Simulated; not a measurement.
# Pt2S4Cl4Mg2, r2SCAN: a self-consistent calculation at fixed positions

Program: an electronic-structure code (development build), plane waves with its own PAW datasets. The cell is a stack of two films. It was generated, and needn't be a real material.

## Input

Lengths are in Å, energies in eV and positions fractional. Keys for the starting density, mixing and convergence are left out.

```yaml
crystal:
  lattice:
    - [3.405207, 0.033607, -0.031399]
    - [1.673498, -2.870164, -0.017631]
    - [-0.197764, 0.014046, 22.485382]
  atoms:
    - { symbol: Pt, position: [0.687354, 0.177859, 0.108094] }
    - { symbol: Pt, position: [0.688034, 0.184615, 0.328515] }
    - { symbol: S, position: [0.994293, 0.518651, 0.166372] }
    - { symbol: S, position: [0.978926, 0.541025, 0.387578] }
    - { symbol: S, position: [0.317395, 0.878631, 0.056289] }
    - { symbol: S, position: [0.323255, 0.879685, 0.27748] }
    - { symbol: Cl, position: [0.942996, 0.527181, 0.537361] }
    - { symbol: Cl, position: [0.588906, 0.218133, 0.805565] }
    - { symbol: Cl, position: [0.258388, 0.895525, 0.634936] }
    - { symbol: Cl, position: [0.921043, 0.552618, 0.898614] }
    - { symbol: Mg, position: [0.611004, 0.209166, 0.58932] }
    - { symbol: Mg, position: [0.263369, 0.872502, 0.851021] }
kpoints:
  mp_grid: { grid: [6, 6, 1], shift: [0.5, 0.5, 0.0] }
magnetization:
  spin_polarized: false
scf:
  occupations: { method: fermi_dirac }
  lower_state_search: "off"
hamiltonian:
  pseudopotentials: { kind: paw }
  xc: r2scan
basis:
  ecutwfc: 500
```

## Result

- Free energy: -36893.9426 eV per cell, -3074.4952 eV per atom (its zero depends on the PAW datasets)
- Energy extrapolated to zero smearing: -36893.9416 eV per cell
- Valence electrons: 108
- k-points at the start of the run: 18
- Spin: not polarised

Electrons near each atom are the smooth valence density's integral over a sphere (radii in Å: Pt 1.40, S 1.32, Cl 1.28, Mg 1.40). The spheres may overlap, only waves up to 11 Å⁻¹ are summed, and the values aren't ionic charges.

| Atom | Electrons |
|---|---|
| Pt 1 | 17.65 |
| Pt 2 | 17.66 |
| S 3 | 5.58 |
| S 4 | 5.56 |
| S 5 | 5.74 |
| S 6 | 5.77 |
| Cl 7 | 6.49 |
| Cl 8 | 6.55 |
| Cl 9 | 6.53 |
| Cl 10 | 6.52 |
| Mg 11 | 10.12 |
| Mg 12 | 10.27 |

Long-wave Fourier components of the smooth valence density, as its integral over the cell times exp(-iG·r), in electrons:

| h k l | d, Å | Re | Im |
|---|---|---|---|
| 0 0 1 | 22.483 | 2.53 | -13.0 |
| 0 0 2 | 11.241 | -5.51 | -1.99 |
| 0 0 3 | 7.494 | -3.22 | 4.86 |
| 0 0 4 | 5.621 | -41.0 | -39.9 |
| 0 0 5 | 4.497 | -12.7 | 6.53 |
| 0 0 6 | 3.747 | 2.93 | 7.26 |
| 0 0 7 | 3.212 | 3.83 | -1.38 |
| 1 0 0 | 2.958 | -8.11 | 14.3 |
| 1 0 -1 | 2.939 | -15.0 | -4.06 |
| 1 0 1 | 2.928 | 14.8 | -3.82 |
| 1 1 0 | 2.907 | 14.9 | 11.5 |
| 1 1 -1 | 2.889 | -6.15 | -1.75 |
| 0 1 0 | 2.886 | 10.9 | -16.0 |
| 1 1 1 | 2.877 | 12.3 | -7.71 |

This state isn't known to be the ground state.
